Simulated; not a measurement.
# Li12Cl11, r2SCAN: a self-consistent calculation at fixed positions

Program: an electronic-structure code (development build), plane waves with its own PAW datasets. The cell is a crystal's, with a point defect. It was generated, and needn't be a real material.

## Input

Lengths are in Å, energies in eV and positions fractional. Keys for the starting density, mixing and convergence are left out.

```yaml
crystal:
  lattice:
    - [0.0, 5.14653868, 5.14653868]
    - [5.14653868, 0.0, 5.14653868]
    - [7.71980802, 7.71980802, 0.0]
  atoms:
    - { symbol: Li, position: [0.0, 0.0, 0.0] }
    - { symbol: Li, position: [0.0, 0.0, 0.333333333] }
    - { symbol: Li, position: [0.012479067, 0.012479067, 0.658347289], spin: 0.1667 }
    - { symbol: Li, position: [0.012479067, 0.487520933, 0.008319378], spin: 0.1667 }
    - { symbol: Li, position: [0.0, 0.5, 0.333333333] }
    - { symbol: Li, position: [0.012479067, 0.487520933, 0.658347289], spin: 0.1667 }
    - { symbol: Li, position: [0.487520933, 0.012479067, 0.008319378], spin: 0.1667 }
    - { symbol: Li, position: [0.5, 0.0, 0.333333333] }
    - { symbol: Li, position: [0.487520933, 0.012479067, 0.658347289], spin: 0.1667 }
    - { symbol: Li, position: [0.487520933, 0.487520933, 0.008319378], spin: 0.1667 }
    - { symbol: Li, position: [0.5, 0.5, 0.333333333] }
    - { symbol: Li, position: [0.5, 0.5, 0.666666667] }
    - { symbol: Cl, position: [0.25, 0.25, 0.166666667] }
    - { symbol: Cl, position: [0.25, 0.25, 0.5] }
    - { symbol: Cl, position: [0.25, 0.25, 0.833333333] }
    - { symbol: Cl, position: [0.25, 0.75, 0.166666667] }
    - { symbol: Cl, position: [0.25, 0.75, 0.5] }
    - { symbol: Cl, position: [0.25, 0.75, 0.833333333] }
    - { symbol: Cl, position: [0.75, 0.25, 0.166666667] }
    - { symbol: Cl, position: [0.75, 0.25, 0.5] }
    - { symbol: Cl, position: [0.75, 0.25, 0.833333333] }
    - { symbol: Cl, position: [0.75, 0.75, 0.166666667] }
    - { symbol: Cl, position: [0.75, 0.75, 0.5] }
kpoints:
  mp_grid: { grid: [3, 3, 2], shift: [0.0, 0.0, 0.5] }
magnetization:
  spin_polarized: true
scf:
  occupations: { method: fermi_dirac, width: 0.0175 }
hamiltonian:
  pseudopotentials: { kind: paw }
  xc: r2scan
basis:
  ecutwfc: 500
```

## Result

- Free energy: -14424.7856 eV per cell, -627.1646 eV per atom (its zero depends on the PAW datasets)
- Energy extrapolated to zero smearing: -14424.7856 eV per cell
- Valence electrons: 113
- k-points at the start of the run: 6
- Spin: collinear
- Total spin moment of the cell: about 1.0 μB

Electrons near each atom are the smooth valence density's integral over a sphere (radii in Å: Li 1.40, Cl 1.28). The spheres may overlap, only waves up to 11 Å⁻¹ are summed, and the values aren't ionic charges. The spin moments are the program's own, from other spheres that don't overlap.

| Atom | Electrons | Spin moment, μB |
|---|---|---|
| Li 1 | 2.62 | 0.00 |
| Li 2 | 2.62 | 0.00 |
| Li 3 | 2.60 | 0.02 |
| Li 4 | 2.60 | 0.02 |
| Li 5 | 2.62 | 0.00 |
| Li 6 | 2.60 | 0.02 |
| Li 7 | 2.60 | 0.02 |
| Li 8 | 2.62 | 0.00 |
| Li 9 | 2.60 | 0.02 |
| Li 10 | 2.60 | 0.02 |
| Li 11 | 2.62 | 0.00 |
| Li 12 | 2.62 | 0.00 |
| Cl 13 | 6.30 | 0.00 |
| Cl 14 | 6.30 | 0.00 |
| Cl 15 | 6.28 | 0.02 |
| Cl 16 | 6.28 | 0.01 |
| Cl 17 | 6.28 | 0.01 |
| Cl 18 | 6.28 | 0.02 |
| Cl 19 | 6.28 | 0.01 |
| Cl 20 | 6.28 | 0.01 |
| Cl 21 | 6.28 | 0.02 |
| Cl 22 | 6.28 | 0.01 |
| Cl 23 | 6.28 | 0.01 |

Long-wave Fourier components of the smooth valence density, as its integral over the cell times exp(-iG·r), in electrons:

| h k l | d, Å | Re | Im |
|---|---|---|---|
| 0 0 1 | 8.914 | -3.56 | -6.17 |
| 1 1 1 | 6.303 | 3.39 | 5.88 |
| 0 1 0 | 5.943 | 0.00 | -6.88 |
| 0 1 1 | 5.943 | 5.41 | -3.13 |
| 1 0 0 | 5.943 | 0.00 | -6.88 |
| 1 0 1 | 5.943 | 5.41 | -3.13 |
| 1 1 0 | 5.146 | 5.46 | 0.00 |
| 1 1 2 | 5.146 | -3.24 | 5.61 |
| 0 0 2 | 4.457 | 3.08 | -5.33 |
| 0 1 2 | 4.324 | 4.01 | 2.31 |
| 0 1 -1 | 4.324 | -4.81 | -2.78 |
| 1 0 2 | 4.324 | 4.01 | 2.31 |
| 1 0 -1 | 4.324 | -4.81 | -2.78 |
| 1 1 3 | 3.639 | -4.25 | 0.00 |

This state isn't known to be the ground state.
